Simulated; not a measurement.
# BeTe, r2SCAN: a self-consistent calculation at fixed positions

Program: an electronic-structure code (development build), plane waves with its own PAW datasets. The cell is a known structure type with other elements put in, at an estimated volume. It was generated, and needn't be a real material.

## Input

Lengths are in Å, energies in eV and positions fractional. Keys for the starting density, mixing and convergence are left out.

```yaml
crystal:
  lattice:
    - [0.0, 2.963668, 2.963668]
    - [2.963668, 0.0, 2.963668]
    - [2.963668, 2.963668, 0.0]
  atoms:
    - { symbol: Be, position: [0.0, 0.0, 0.0] }
    - { symbol: Te, position: [0.5, 0.5, 0.5] }
kpoints:
  mp_grid: { grid: [5, 5, 5], shift: [0.0, 0.0, 0.0] }
magnetization:
  spin_polarized: false
scf:
  occupations: { method: gaussian, width: 0.2153 }
  lower_state_search: "off"
hamiltonian:
  pseudopotentials: { kind: paw }
  xc: r2scan
basis:
  ecutwfc: 500
```

## Result

- Free energy: -7087.3059 eV per cell, -3543.6529 eV per atom (its zero depends on the PAW datasets)
- Energy extrapolated to zero smearing: -7087.2967 eV per cell
- Valence electrons: 18
- k-points at the start of the run: 10
- Spin: not polarised

Electrons near each atom are the smooth valence density's integral over a sphere (radii in Å: Be 1.31, Te 1.40). The spheres may overlap, only waves up to 11 Å⁻¹ are summed, and the values aren't ionic charges.

| Atom | Electrons |
|---|---|
| Be 1 | 1.09 |
| Te 2 | 14.03 |

Long-wave Fourier components of the smooth valence density, as its integral over the cell times exp(-iG·r), in electrons:

| h k l | d, Å | Re | Im |
|---|---|---|---|
| 0 0 1 | 3.422 | -9.89 | 0.00 |
| 0 1 0 | 3.422 | -9.89 | 0.00 |
| 1 0 0 | 3.422 | -9.89 | 0.00 |
| 1 1 1 | 3.422 | -9.89 | 0.00 |
| 0 1 1 | 2.964 | 9.57 | 0.00 |
| 1 0 1 | 2.964 | 9.57 | 0.00 |
| 1 1 0 | 2.964 | 9.57 | 0.00 |
| 0 1 -1 | 2.096 | 6.31 | 0.00 |
| 1 0 -1 | 2.096 | 6.31 | 0.00 |
| 1 1 2 | 2.096 | 6.31 | 0.00 |
| 1 2 1 | 2.096 | 6.31 | 0.00 |
| 1 -1 0 | 2.096 | 6.31 | 0.00 |
| 2 1 1 | 2.096 | 6.31 | 0.00 |
| 0 1 2 | 1.787 | -5.14 | 0.00 |

This state isn't known to be the ground state.
